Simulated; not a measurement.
# Cu2Te2V2, a composed functional: a self-consistent calculation at fixed positions

Program: an electronic-structure code (development build), plane waves with its own PAW datasets. The cell is a known structure type with other elements put in, at an estimated volume. It was generated, and needn't be a real material.

## Input

Lengths are in Å, energies in eV and positions fractional. Keys for the starting density, mixing and convergence are left out.

```yaml
crystal:
  lattice:
    - [5.249707, 0.0, 0.0]
    - [0.0, 5.05827, 0.0]
    - [0.0, 0.0, 8.854175]
  atoms:
    - { symbol: Cu, position: [0.0, 0.0, 0.5498], spin: 1.0 }
    - { symbol: Cu, position: [0.5, 0.5, 0.4502], spin: -1.0 }
    - { symbol: Te, position: [0.0, 0.0, 0.0127], spin: 0.0 }
    - { symbol: Te, position: [0.5, 0.5, 0.9873], spin: 0.0 }
    - { symbol: V, position: [0.0, 0.5, 0.2725], spin: 2.0 }
    - { symbol: V, position: [0.5, 0.0, 0.7275], spin: -2.0 }
kpoints:
  mp_grid: { grid: [2, 2, 1], shift: [0, 0, 0] }
magnetization:
  spin_polarized: true
scf:
  occupations: { method: fermi_dirac }
hamiltonian:
  pseudopotentials: { kind: paw }
  xc:
    exchange: pbe
    correlation: pbe
    exx: { coeff: 0.222, omega: 0.311 }
basis:
  ecutwfc: 420
```

## Result

The hybrid ran on the mesh above. Its free energy and density were then corrected to a 4×4×2 mesh, by adding the change that a PBE run showed between the two meshes.

- Free energy: -33032.2475 eV per cell, -5505.3746 eV per atom (its zero depends on the PAW datasets)
- Valence electrons: 96
- Spin: collinear
- Total spin moment of the cell: about 0.0 μB

Electrons near each atom are the smooth valence density's integral over a sphere (radii in Å: Cu 1.40, Te 1.40, V 1.40). The spheres may overlap, only waves up to 11 Å⁻¹ are summed, and the values aren't ionic charges. The spin moments are the program's own, from other spheres that don't overlap.

| Atom | Electrons | Spin moment, μB |
|---|---|---|
| Cu 1 | 18.02 | -0.01 |
| Cu 2 | 18.02 | 0.01 |
| Te 3 | 13.87 | -0.04 |
| Te 4 | 13.87 | 0.04 |
| V 5 | 11.36 | 2.93 |
| V 6 | 11.36 | -2.93 |

Long-wave Fourier components of the smooth valence density, as its integral over the cell times exp(-iG·r), in electrons:

| h k l | d, Å | Re | Im |
|---|---|---|---|
| 0 0 1 | 8.854 | -8.66 | 0.00 |
| 1 0 1 | 4.516 | 0.00 | -11.8 |
| 1 0 -1 | 4.516 | 0.00 | 11.8 |
| 0 0 2 | 4.427 | 31.6 | 0.00 |
| 0 1 1 | 4.392 | 0.04 | 28.2 |
| 0 1 -1 | 4.392 | -0.04 | -28.2 |
| 1 1 0 | 3.643 | 34.6 | 0.01 |
| 1 -1 0 | 3.643 | 34.6 | -0.01 |
| 1 0 2 | 3.384 | 0.00 | -16.3 |
| 1 0 -2 | 3.384 | 0.00 | 16.3 |
| 1 1 1 | 3.369 | -6.14 | -0.01 |
| 1 1 -1 | 3.369 | -6.14 | -0.01 |
| 1 -1 1 | 3.369 | -6.14 | 0.01 |
| 1 -1 -1 | 3.369 | -6.14 | 0.01 |

This state isn't known to be the ground state.
